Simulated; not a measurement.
# Zn2Cr4Se8Mo, PBE: a self-consistent calculation at fixed positions

Program: an electronic-structure code (development build), plane waves with its own PAW datasets. The cell is a crystal's, with a point defect. It was generated, and needn't be a real material.

## Input

Lengths are in Å, energies in eV and positions fractional. Keys for the starting density, mixing and convergence are left out.

```yaml
crystal:
  lattice:
    - [0.011437, 5.313248, 5.253915]
    - [5.377331, -0.017146, 5.282498]
    - [5.367877, 5.332377, -0.007692]
  atoms:
    - { symbol: Zn, position: [0.004515, 0.998209, 0.99372] }
    - { symbol: Zn, position: [0.250403, 0.247778, 0.244079] }
    - { symbol: Cr, position: [0.63827, 0.606306, 0.617832] }
    - { symbol: Cr, position: [0.135475, 0.638641, 0.622371] }
    - { symbol: Cr, position: [0.62855, 0.624873, 0.141994] }
    - { symbol: Cr, position: [0.634519, 0.121226, 0.625251] }
    - { symbol: Se, position: [0.386288, 0.375584, 0.383338] }
    - { symbol: Se, position: [0.41783, 0.867647, 0.846285] }
    - { symbol: Se, position: [0.39071, 0.399334, 0.848615] }
    - { symbol: Se, position: [0.859082, 0.407498, 0.876869] }
    - { symbol: Se, position: [0.851482, 0.36767, 0.400716] }
    - { symbol: Se, position: [0.877799, 0.87633, 0.836407] }
    - { symbol: Se, position: [0.374857, 0.862239, 0.367571] }
    - { symbol: Se, position: [0.88437, 0.869753, 0.405048] }
    - { symbol: Mo, position: [0.203456, 0.986679, 0.63351] }
kpoints:
  mp_grid: { grid: [3, 3, 3], shift: [0.5, 0.0, 0.0] }
magnetization:
  spin_polarized: false
scf:
  occupations: { method: fermi_dirac }
  lower_state_search: "off"
hamiltonian:
  pseudopotentials: { kind: paw }
  xc: pbe
basis:
  ecutwfc: 420
```

## Result

- Free energy: -68856.4629 eV per cell, -4590.4309 eV per atom (its zero depends on the PAW datasets)
- Energy extrapolated to zero smearing: -68856.0323 eV per cell
- Valence electrons: 222
- k-points at the start of the run: 14
- Spin: not polarised

Electrons near each atom are the smooth valence density's integral over a sphere (radii in Å: Zn 1.40, Cr 1.40, Se 1.40, Mo 1.40). The spheres may overlap, only waves up to 11 Å⁻¹ are summed, and the values aren't ionic charges.

| Atom | Electrons |
|---|---|
| Zn 1 | 11.46 |
| Zn 2 | 11.53 |
| Cr 3 | 13.28 |
| Cr 4 | 13.38 |
| Cr 5 | 13.17 |
| Cr 6 | 13.39 |
| Se 7 | 15.03 |
| Se 8 | 15.24 |
| Se 9 | 15.11 |
| Se 10 | 15.01 |
| Se 11 | 15.15 |
| Se 12 | 15.31 |
| Se 13 | 15.56 |
| Se 14 | 15.07 |
| Mo 15 | 13.16 |

Long-wave Fourier components of the smooth valence density, as its integral over the cell times exp(-iG·r), in electrons:

| h k l | d, Å | Re | Im |
|---|---|---|---|
| 0 1 0 | 6.168 | 0.64 | 12.8 |
| 0 0 1 | 6.153 | -25.7 | 24.0 |
| 1 1 1 | 6.141 | -13.3 | -0.54 |
| 1 0 0 | 6.123 | -8.43 | 2.46 |
| 0 1 1 | 5.367 | -13.4 | 7.60 |
| 1 0 1 | 5.331 | -0.32 | 9.28 |
| 1 1 0 | 5.272 | 11.1 | -10.6 |
| 1 1 2 | 3.783 | 11.8 | -0.39 |
| 1 -1 0 | 3.782 | 21.6 | -13.1 |
| 1 2 1 | 3.768 | 22.6 | 0.32 |
| 0 1 -1 | 3.761 | 13.3 | -8.28 |
| 1 0 -1 | 3.754 | 11.8 | 1.61 |
| 2 1 1 | 3.736 | 28.4 | -4.33 |
| 0 2 1 | 3.234 | 14.3 | 28.9 |

This state isn't known to be the ground state.
